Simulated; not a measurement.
# Zn4Bi2, PBE: a self-consistent calculation at fixed positions

Program: an electronic-structure code (development build), plane waves with its own PAW datasets. The cell is a known structure type with other elements put in, then strained and with its atoms displaced. It was generated, and needn't be a real material.

## Input

Lengths are in Å, energies in eV and positions fractional. Keys for the starting density, mixing and convergence are left out.

```yaml
crystal:
  lattice:
    - [-0.009801, 4.238245, 0.060453]
    - [4.329796, -0.009801, 0.064667]
    - [2.045895, 2.007554, -7.431627]
  atoms:
    - { symbol: Zn, position: [0.511732, 0.008571, 0.999601] }
    - { symbol: Zn, position: [0.989717, 0.506179, 0.994999] }
    - { symbol: Zn, position: [0.328916, 0.32468, 0.344104] }
    - { symbol: Zn, position: [0.674729, 0.674437, 0.656012] }
    - { symbol: Bi, position: [0.138404, 0.143681, 0.721317] }
    - { symbol: Bi, position: [0.847884, 0.858607, 0.282445] }
kpoints:
  mp_grid: { grid: [5, 4, 3], shift: [0.5, 0.0, 0.5] }
magnetization:
  spin_polarized: false
scf:
  occupations: { method: fermi_dirac }
  lower_state_search: "off"
hamiltonian:
  pseudopotentials: { kind: paw }
  xc: pbe
basis:
  ecutwfc: 420
```

## Result

- Free energy: -38067.7742 eV per cell, -6344.6290 eV per atom (its zero depends on the PAW datasets)
- Energy extrapolated to zero smearing: -38067.7289 eV per cell
- Valence electrons: 78
- k-points at the start of the run: 31
- Spin: not polarised

Electrons near each atom are the smooth valence density's integral over a sphere (radii in Å: Zn 1.40, Bi 1.40). The spheres may overlap, only waves up to 11 Å⁻¹ are summed, and the values aren't ionic charges.

| Atom | Electrons |
|---|---|
| Zn 1 | 11.05 |
| Zn 2 | 11.04 |
| Zn 3 | 11.03 |
| Zn 4 | 11.05 |
| Bi 5 | 12.84 |
| Bi 6 | 12.84 |

Long-wave Fourier components of the smooth valence density, as its integral over the cell times exp(-iG·r), in electrons:

| h k l | d, Å | Re | Im |
|---|---|---|---|
| 0 0 1 | 7.489 | 4.81 | 0.44 |
| 0 1 0 | 4.192 | 4.22 | -0.27 |
| 0 1 1 | 4.125 | 3.97 | -0.71 |
| 1 0 0 | 4.108 | 3.60 | 1.99 |
| 1 0 1 | 4.047 | 4.30 | 2.15 |
| 0 0 2 | 3.745 | -6.27 | 1.07 |
| 0 1 -1 | 3.321 | 2.14 | 0.10 |
| 1 0 -1 | 3.277 | 2.19 | -0.07 |
| 0 1 2 | 3.223 | 2.60 | -0.14 |
| 1 0 2 | 3.186 | 2.78 | 1.22 |
| 1 -1 0 | 3.036 | 16.0 | -0.15 |
| 1 1 1 | 3.020 | 15.9 | 0.80 |
| 1 1 0 | 2.842 | -29.1 | 0.79 |
| 1 -1 1 | 2.814 | -27.9 | -0.91 |

This state isn't known to be the ground state.
